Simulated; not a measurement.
# PbK2S2F8, r2SCAN: a self-consistent calculation at fixed positions

Program: an electronic-structure code (development build), plane waves with its own PAW datasets. The cell is a known structure type with other elements put in, then strained and with its atoms displaced. It was generated, and needn't be a real material.

## Input

Lengths are in Å, energies in eV and positions fractional. Keys for the starting density, mixing and convergence are left out.

```yaml
crystal:
  lattice:
    - [1.896907, -5.406782, -0.012123]
    - [0.04919, 3.119716, -4.824459]
    - [5.93069, 5.639025, 0.079278]
  atoms:
    - { symbol: Pb, position: [0.002138, 0.014787, 0.005826] }
    - { symbol: K, position: [0.224605, 0.787675, 0.618143] }
    - { symbol: K, position: [0.80528, 0.209158, 0.402961] }
    - { symbol: S, position: [0.414462, 0.597983, 0.211503] }
    - { symbol: S, position: [0.610191, 0.415969, 0.794564] }
    - { symbol: F, position: [0.325102, 0.652271, 0.007043] }
    - { symbol: F, position: [0.659433, 0.344186, 0.003416] }
    - { symbol: F, position: [0.290716, 0.246778, 0.307828] }
    - { symbol: F, position: [0.75008, 0.728052, 0.32286] }
    - { symbol: F, position: [0.289423, 0.714045, 0.306277] }
    - { symbol: F, position: [0.705341, 0.749479, 0.682262] }
    - { symbol: F, position: [0.733071, 0.286345, 0.68805] }
    - { symbol: F, position: [0.250064, 0.283942, 0.666508] }
kpoints:
  mp_grid: { grid: [4, 4, 3], shift: [0.5, 0.0, 0.0] }
magnetization:
  spin_polarized: false
scf:
  occupations: { method: fermi_dirac, width: 0.0226 }
  lower_state_search: "off"
hamiltonian:
  pseudopotentials: { kind: paw }
  xc: r2scan
basis:
  ecutwfc: 500
```

## Result

- Free energy: -23282.3730 eV per cell, -1790.9518 eV per atom (its zero depends on the PAW datasets)
- Energy extrapolated to zero smearing: -23282.3616 eV per cell
- Valence electrons: 100
- k-points at the start of the run: 24
- Spin: not polarised

Electrons near each atom are the smooth valence density's integral over a sphere (radii in Å: Pb 1.40, K 1.40, S 1.32, F 0.96). The spheres may overlap, only waves up to 11 Å⁻¹ are summed, and the values aren't ionic charges.

| Atom | Electrons |
|---|---|
| Pb 1 | 11.88 |
| K 2 | 7.83 |
| K 3 | 7.85 |
| S 4 | 7.85 |
| S 5 | 7.11 |
| F 6 | 6.92 |
| F 7 | 6.89 |
| F 8 | 6.78 |
| F 9 | 6.83 |
| F 10 | 6.80 |
| F 11 | 6.79 |
| F 12 | 6.76 |
| F 13 | 6.77 |

Long-wave Fourier components of the smooth valence density, as its integral over the cell times exp(-iG·r), in electrons:

| h k l | d, Å | Re | Im |
|---|---|---|---|
| 0 0 1 | 7.299 | -0.34 | -0.46 |
| 1 -1 -1 | 4.905 | -2.09 | 0.76 |
| 0 1 0 | 4.841 | -5.05 | -0.87 |
| 1 0 0 | 4.744 | -4.47 | -0.10 |
| 1 0 -1 | 4.602 | 9.91 | -1.03 |
| 0 1 1 | 4.489 | 7.79 | -1.12 |
| 1 -1 0 | 4.446 | 8.93 | 2.88 |
| 1 -1 -2 | 3.778 | -5.60 | 0.64 |
| 0 1 -1 | 3.695 | -5.87 | 0.50 |
| 0 0 2 | 3.650 | -5.83 | -2.87 |
| 1 0 1 | 3.553 | -6.08 | -0.20 |
| 1 0 -2 | 3.380 | 17.2 | 0.34 |
| 0 1 2 | 3.259 | 12.2 | -2.64 |
| 1 -1 1 | 3.208 | 12.8 | -2.97 |

This state isn't known to be the ground state.
